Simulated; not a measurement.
# Rb2Br6W, r2SCAN: a self-consistent calculation at fixed positions

Program: an electronic-structure code (development build), plane waves with its own PAW datasets. The cell is strained, with displaced atoms. It was generated, and needn't be a real material.

## Input

Lengths are in Å, energies in eV and positions fractional. Keys for the starting density, mixing and convergence are left out.

```yaml
crystal:
  lattice:
    - [0.01334, 5.135181, 5.116156]
    - [5.145798, 0.048445, 5.081051]
    - [5.253994, 5.208271, -0.059751]
  atoms:
    - { symbol: Rb, position: [0.285409, 0.221139, 0.233138] }
    - { symbol: Rb, position: [0.747581, 0.721377, 0.766112] }
    - { symbol: Br, position: [0.759135, 0.245012, 0.250019] }
    - { symbol: Br, position: [0.240239, 0.765064, 0.226864] }
    - { symbol: Br, position: [0.241696, 0.769535, 0.738105] }
    - { symbol: Br, position: [0.757016, 0.242207, 0.761512] }
    - { symbol: Br, position: [0.219974, 0.219272, 0.76] }
    - { symbol: Br, position: [0.764117, 0.752196, 0.261942] }
    - { symbol: W, position: [0.99975, 0.985484, 0.01835] }
kpoints:
  mp_grid: { grid: [3, 3, 3], shift: [0.5, 0.0, 0.0] }
magnetization:
  spin_polarized: false
scf:
  occupations: { method: gaussian, width: 0.0174 }
  lower_state_search: "off"
hamiltonian:
  pseudopotentials: { kind: paw }
  xc: r2scan
basis:
  ecutwfc: 500
```

## Result

- Free energy: -33720.2377 eV per cell, -3746.6931 eV per atom (its zero depends on the PAW datasets)
- Energy extrapolated to zero smearing: -33720.2366 eV per cell
- Valence electrons: 74
- k-points at the start of the run: 14
- Spin: not polarised

Electrons near each atom are the smooth valence density's integral over a sphere (radii in Å: Rb 1.40, Br 1.40, W 1.40). The spheres may overlap, only waves up to 11 Å⁻¹ are summed, and the values aren't ionic charges.

| Atom | Electrons |
|---|---|
| Rb 1 | 7.45 |
| Rb 2 | 7.45 |
| Br 3 | 6.15 |
| Br 4 | 6.29 |
| Br 5 | 6.15 |
| Br 6 | 6.17 |
| Br 7 | 6.28 |
| Br 8 | 6.22 |
| W 9 | 12.58 |

Long-wave Fourier components of the smooth valence density, as its integral over the cell times exp(-iG·r), in electrons:

| h k l | d, Å | Re | Im |
|---|---|---|---|
| 0 0 1 | 6.046 | 13.7 | -1.19 |
| 1 1 1 | 5.954 | 15.3 | 0.06 |
| 1 0 0 | 5.934 | 12.6 | 0.33 |
| 0 1 0 | 5.880 | 14.2 | 1.01 |
| 0 1 1 | 5.191 | 8.32 | -2.23 |
| 1 0 1 | 5.146 | 8.15 | -0.21 |
| 1 1 0 | 5.128 | 8.68 | -2.04 |
| 1 1 2 | 3.699 | 11.1 | -1.05 |
| 1 0 -1 | 3.682 | 11.0 | -0.85 |
| 0 1 -1 | 3.641 | 11.0 | 2.24 |
| 2 1 1 | 3.624 | 11.8 | -1.64 |
| 1 2 1 | 3.615 | 11.4 | 2.51 |
| 1 -1 0 | 3.613 | 10.7 | -4.51 |
| 0 1 2 | 3.162 | 6.03 | -1.34 |

This state isn't known to be the ground state.
